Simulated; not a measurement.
# Y2C2I2, r2SCAN: a self-consistent calculation at fixed positions

Program: an electronic-structure code (development build), plane waves with its own PAW datasets. The cell is strained, with displaced atoms. It was generated, and needn't be a real material.

## Input

Lengths are in Å, energies in eV and positions fractional. Keys for the starting density, mixing and convergence are left out.

```yaml
crystal:
  lattice:
    - [0.041358, 3.86282, -0.003084]
    - [3.592139, -1.893037, 0.032294]
    - [0.456043, 0.014086, -10.731569]
  atoms:
    - { symbol: "Y", position: [0.150983, 0.286976, 0.864844] }
    - { symbol: "Y", position: [0.853582, 0.708191, 0.133843] }
    - { symbol: C, position: [0.425335, 0.849515, 0.967523] }
    - { symbol: C, position: [0.580881, 0.156694, 0.031022] }
    - { symbol: I, position: [0.17353, 0.342792, 0.333109] }
    - { symbol: I, position: [0.828781, 0.6526, 0.668503] }
kpoints:
  mp_grid: { grid: [5, 5, 2], shift: [0.0, 0.5, 0.0] }
magnetization:
  spin_polarized: false
scf:
  occupations: { method: fermi_dirac, width: 0.0931 }
  lower_state_search: "off"
hamiltonian:
  pseudopotentials: { kind: paw }
  xc: r2scan
basis:
  ecutwfc: 500
```

## Result

- Free energy: -23285.1001 eV per cell, -3880.8500 eV per atom (its zero depends on the PAW datasets)
- Energy extrapolated to zero smearing: -23285.0708 eV per cell
- Valence electrons: 64
- k-points at the start of the run: 26
- Spin: not polarised

Electrons near each atom are the smooth valence density's integral over a sphere (radii in Å: Y 1.40, C 1.06, I 1.40). The spheres may overlap, only waves up to 11 Å⁻¹ are summed, and the values aren't ionic charges.

| Atom | Electrons |
|---|---|
| Y 1 | 8.87 |
| Y 2 | 8.87 |
| C 3 | 4.23 |
| C 4 | 4.24 |
| I 5 | 15.16 |
| I 6 | 15.17 |

Long-wave Fourier components of the smooth valence density, as the integral over the cell of the density times exp(-iG·r), in electrons:

| h k l | d, Å | Re | Im |
|---|---|---|---|
| 0 0 1 | 10.735 | 5.01 | 0.17 |
| 0 0 2 | 5.367 | -10.1 | 0.20 |
| 0 1 0 | 3.610 | -13.2 | -0.30 |
| 0 0 3 | 3.578 | 17.6 | -0.42 |
| 0 1 1 | 3.458 | -1.39 | 0.00 |
| 1 0 0 | 3.436 | 12.9 | -0.08 |
| 0 1 -1 | 3.387 | 15.5 | 0.23 |
| 1 -1 0 | 3.376 | 13.1 | -0.45 |
| 1 0 1 | 3.290 | -14.3 | 0.21 |
| 1 0 -1 | 3.256 | 4.27 | 0.14 |
| 1 -1 -1 | 3.234 | -14.2 | -0.01 |
| 1 -1 1 | 3.207 | 4.83 | -0.29 |
| 0 1 2 | 3.044 | 31.6 | 0.33 |
| 0 1 -2 | 2.950 | -14.0 | -0.39 |

This state isn't known to be the ground state.
